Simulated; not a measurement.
# SeRb2, PBE: a self-consistent calculation at fixed positions

Program: an electronic-structure code (development build), plane waves with its own PAW datasets. The cell matches entry 1535077 of the Crystallography Open Database, at 1.046 times its volume per atom.

## Input

Lengths are in Å, energies in eV and positions fractional. Keys for the starting density, mixing and convergence are left out.

```yaml
crystal:
  lattice:
    - [0.0, 4.070224, 4.070224]
    - [4.070224, 0.0, 4.070224]
    - [4.070224, 4.070224, 0.0]
  atoms:
    - { symbol: Se, position: [0.0, 0.0, 0.0] }
    - { symbol: Rb, position: [0.25, 0.25, 0.25] }
    - { symbol: Rb, position: [0.75, 0.75, 0.75] }
kpoints:
  mp_grid: { grid: [4, 4, 4], shift: [0.0, 0.0, 0.0] }
magnetization:
  spin_polarized: false
scf:
  occupations: { method: fermi_dirac }
  lower_state_search: "off"
hamiltonian:
  pseudopotentials: { kind: paw }
  xc: pbe
basis:
  ecutwfc: 420
```

## Result

- Free energy: -12006.9683 eV per cell, -4002.3228 eV per atom (its zero depends on the PAW datasets)
- Energy extrapolated to zero smearing: -12006.9683 eV per cell
- Valence electrons: 34
- k-points at the start of the run: 8
- Spin: not polarised

Electrons near each atom are the smooth valence density's integral over a sphere (radii in Å: Se 1.40, Rb 1.40). The spheres may overlap, only waves up to 11 Å⁻¹ are summed, and the values aren't ionic charges.

| Atom | Electrons |
|---|---|
| Se 1 | 14.97 |
| Rb 2 | 7.47 |
| Rb 3 | 7.47 |

Long-wave Fourier components of the smooth valence density, as its integral over the cell times exp(-iG·r), in electrons:

| h k l | d, Å | Re | Im |
|---|---|---|---|
| 0 0 1 | 4.700 | 13.8 | 0.00 |
| 0 1 0 | 4.700 | 13.8 | 0.00 |
| 1 0 0 | 4.700 | 13.8 | 0.00 |
| 1 1 1 | 4.700 | 13.8 | 0.00 |
| 0 1 1 | 4.070 | 1.65 | 0.00 |
| 1 0 1 | 4.070 | 1.65 | 0.00 |
| 1 1 0 | 4.070 | 1.65 | 0.00 |
| 1 2 1 | 2.878 | 18.4 | 0.00 |
| 2 1 1 | 2.878 | 18.4 | 0.00 |
| 0 1 -1 | 2.878 | 18.4 | 0.00 |
| 1 0 -1 | 2.878 | 18.4 | 0.00 |
| 1 1 2 | 2.878 | 18.4 | 0.00 |
| 1 -1 0 | 2.878 | 18.4 | 0.00 |
| 0 1 2 | 2.454 | 9.26 | 0.00 |

This state isn't known to be the ground state.
